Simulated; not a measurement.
# Li2Os4, a composed functional: a self-consistent calculation at fixed positions

Program: an electronic-structure code (development build), plane waves with its own PAW datasets. The cell is a known structure type with other elements put in, at an estimated volume. It was generated, and needn't be a real material.

## Input

Lengths are in Å, energies in eV and positions fractional. Keys for the starting density, mixing and convergence are left out.

```yaml
crystal:
  lattice:
    - [0.0, 3.777303, 3.777303]
    - [3.777303, 0.0, 3.777303]
    - [3.777303, 3.777303, 0.0]
  atoms:
    - { symbol: Li, position: [0.0, 0.0, 0.0] }
    - { symbol: Li, position: [0.25, 0.25, 0.25] }
    - { symbol: Os, position: [0.625, 0.625, 0.625] }
    - { symbol: Os, position: [0.125, 0.625, 0.625] }
    - { symbol: Os, position: [0.625, 0.625, 0.125] }
    - { symbol: Os, position: [0.625, 0.125, 0.625] }
kpoints:
  mp_grid: { grid: [3, 3, 3], shift: [0, 0, 0] }
magnetization:
  spin_polarized: false
scf:
  occupations: { method: gaussian, width: 0.0302 }
hamiltonian:
  pseudopotentials: { kind: paw }
  xc: { exchange: pbe, correlation: pbe, exx: { coeff: 0.122 } }
basis:
  ecutwfc: 420
```

## Result

The hybrid ran on the mesh above. Its free energy and density were then corrected to a 4×4×4 mesh, by adding the change that a PBE run showed between the two meshes.

- Free energy: -45940.1784 eV per cell, -7656.6964 eV per atom (its zero depends on the PAW datasets)
- Valence electrons: 70
- k-points at the start of the run: 4
- Spin: not polarised

Electrons near each atom are the smooth valence density's integral over a sphere (radii in Å: Li 1.40, Os 1.40). The spheres may overlap, only waves up to 11 Å⁻¹ are summed, and the values aren't ionic charges.

| Atom | Electrons |
|---|---|
| Li 1 | 2.58 |
| Li 2 | 2.58 |
| Os 3 | 14.75 |
| Os 4 | 14.75 |
| Os 5 | 14.75 |
| Os 6 | 14.75 |

Long-wave Fourier components of the smooth valence density, as its integral over the cell times exp(-iG·r), in electrons:

| h k l | d, Å | Re | Im |
|---|---|---|---|
| 0 0 1 | 4.362 | -14.7 | 14.7 |
| 0 1 0 | 4.362 | -14.7 | 14.7 |
| 1 0 0 | 4.362 | -14.7 | 14.7 |
| 1 1 1 | 4.362 | -14.7 | -14.7 |
| 0 1 -1 | 2.671 | 3.43 | 0.00 |
| 1 0 -1 | 2.671 | 3.43 | 0.00 |
| 1 1 2 | 2.671 | 3.43 | 0.00 |
| 1 2 1 | 2.671 | 3.43 | 0.00 |
| 1 -1 0 | 2.671 | 3.43 | 0.00 |
| 2 1 1 | 2.671 | 3.43 | 0.00 |
| 0 1 2 | 2.278 | 10.5 | 10.5 |
| 0 2 1 | 2.278 | 10.5 | 10.5 |
| 1 0 2 | 2.278 | 10.5 | 10.5 |
| 1 1 -1 | 2.278 | 10.5 | -10.5 |

This state isn't known to be the ground state.
